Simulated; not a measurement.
# Cu2Se2, r2SCANh: a self-consistent calculation at fixed positions

Program: an electronic-structure code (development build), plane waves with its own PAW datasets. The cell is a known structure type with other elements put in, at an estimated volume. It was generated, and needn't be a real material.

## Input

Lengths are in Å, energies in eV and positions fractional. Keys for the starting density, mixing and convergence are left out.

```yaml
crystal:
  lattice:
    - [3.670332, 0.0, 0.0]
    - [-1.835166, 3.178604, 0.0]
    - [0.0, 0.0, 5.722503]
  atoms:
    - { symbol: Cu, position: [0.0, 0.0, 0.0], spin: 1.0 }
    - { symbol: Cu, position: [0.0, 0.0, 0.5], spin: -1.0 }
    - { symbol: Se, position: [0.3333, 0.6667, 0.25] }
    - { symbol: Se, position: [0.6666, 0.3333, 0.75] }
kpoints:
  mp_grid: { grid: [6, 6, 3], shift: [0, 0, 0] }
magnetization:
  spin_polarized: true
scf:
  occupations: { method: gaussian, width: 0.021 }
hamiltonian:
  pseudopotentials: { kind: paw }
  xc: r2scanh
basis:
  ecutwfc: 500
```

## Result

- Free energy: -24216.5097 eV per cell, -6054.1274 eV per atom (its zero depends on the PAW datasets)
- Energy extrapolated to zero smearing: -24216.5096 eV per cell
- Valence electrons: 70
- k-points at the start of the run: 34
- Spin: collinear
- Total spin moment of the cell: about -0.1 μB

Electrons near each atom are the smooth valence density's integral over a sphere (radii in Å: Cu 1.40, Se 1.40). The spheres may overlap, only waves up to 11 Å⁻¹ are summed, and the values aren't ionic charges. The spin moments are the program's own, from other spheres that don't overlap.

| Atom | Electrons | Spin moment, μB |
|---|---|---|
| Cu 1 | 18.52 | -0.02 |
| Cu 2 | 18.52 | -0.02 |
| Se 3 | 15.11 | -0.02 |
| Se 4 | 15.11 | -0.02 |

Long-wave Fourier components of the smooth valence density, as its integral over the cell times exp(-iG·r), in electrons:

| h k l | d, Å | Re | Im |
|---|---|---|---|
| 0 1 0 | 3.179 | 18.6 | 0.00 |
| 1 0 0 | 3.179 | 18.6 | 0.00 |
| 1 -1 0 | 3.179 | 18.6 | 0.00 |
| 0 0 2 | 2.861 | 7.44 | 0.00 |
| 0 1 1 | 2.779 | 17.9 | 0.00 |
| 0 1 -1 | 2.779 | -17.9 | 0.00 |
| 1 0 1 | 2.779 | -17.9 | -0.01 |
| 1 0 -1 | 2.779 | 17.9 | 0.01 |
| 1 -1 1 | 2.779 | 17.9 | 0.01 |
| 1 -1 -1 | 2.779 | -17.9 | -0.01 |
| 0 1 2 | 2.127 | 32.2 | 0.00 |
| 0 1 -2 | 2.127 | 32.2 | 0.00 |
| 1 0 2 | 2.127 | 32.2 | 0.00 |
| 1 0 -2 | 2.127 | 32.2 | 0.00 |

This state isn't known to be the ground state.
